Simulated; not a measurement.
# Si2ThOs2, a composed functional: a self-consistent calculation at fixed positions

Program: an electronic-structure code (development build), plane waves with its own PAW datasets. The cell is strained, with displaced atoms. It was generated, and needn't be a real material.

## Input

Lengths are in Å, energies in eV and positions fractional. Keys for the starting density, mixing and convergence are left out.

```yaml
crystal:
  lattice:
    - [0.102435, 4.114031, -0.083846]
    - [4.378099, 0.102435, 0.002281]
    - [2.237597, 2.206394, -4.740318]
  atoms:
    - { symbol: Si, position: [0.386647, 0.383075, 0.237581] }
    - { symbol: Si, position: [0.661442, 0.57945, 0.76211] }
    - { symbol: Th, position: [0.012594, 0.980519, 0.99052] }
    - { symbol: Os, position: [0.674954, 0.267891, 0.475664] }
    - { symbol: Os, position: [0.336071, 0.666969, 0.564495] }
kpoints:
  mp_grid: { grid: [5, 5, 4], shift: [0.0, 0.0, 0.0] }
magnetization:
  spin_polarized: false
scf:
  occupations: { method: fermi_dirac }
  lower_state_search: "off"
hamiltonian:
  pseudopotentials: { kind: paw }
  xc: { exchange: { rpw86: 0.5, slater: 0.5 }, correlation: pbe }
basis:
  ecutwfc: 420
```

## Result

- Free energy: -36779.3296 eV per cell, -7355.8659 eV per atom (its zero depends on the PAW datasets)
- Energy extrapolated to zero smearing: -36779.2751 eV per cell
- Valence electrons: 52
- k-points at the start of the run: 51
- Spin: not polarised

Electrons near each atom are the smooth valence density's integral over a sphere (radii in Å: Si 1.40, Th 1.40, Os 1.40). The spheres may overlap, only waves up to 11 Å⁻¹ are summed, and the values aren't ionic charges.

| Atom | Electrons |
|---|---|
| Si 1 | 4.40 |
| Si 2 | 4.69 |
| Th 3 | 8.68 |
| Os 4 | 15.59 |
| Os 5 | 15.65 |

Long-wave Fourier components of the smooth valence density, as its integral over the cell times exp(-iG·r), in electrons:

| h k l | d, Å | Re | Im |
|---|---|---|---|
| 0 0 1 | 4.697 | -16.2 | 3.51 |
| 0 1 0 | 3.969 | -4.26 | -1.11 |
| 0 1 1 | 3.961 | 4.26 | 0.86 |
| 1 0 1 | 3.822 | 18.6 | -2.21 |
| 1 0 0 | 3.708 | -7.46 | 0.27 |
| 1 1 1 | 3.069 | -10.3 | -0.41 |
| 1 -1 0 | 2.925 | -6.19 | 1.58 |
| 1 1 2 | 2.604 | 14.0 | -0.48 |
| 0 1 -1 | 2.549 | 11.2 | 3.01 |
| 0 1 2 | 2.543 | 6.90 | 0.54 |
| 1 0 2 | 2.541 | -9.36 | 3.74 |
| 1 1 0 | 2.536 | 17.1 | 2.57 |
| 1 -1 1 | 2.518 | 8.81 | -2.74 |
| 1 -1 -1 | 2.449 | 14.1 | -1.90 |

This state isn't known to be the ground state.
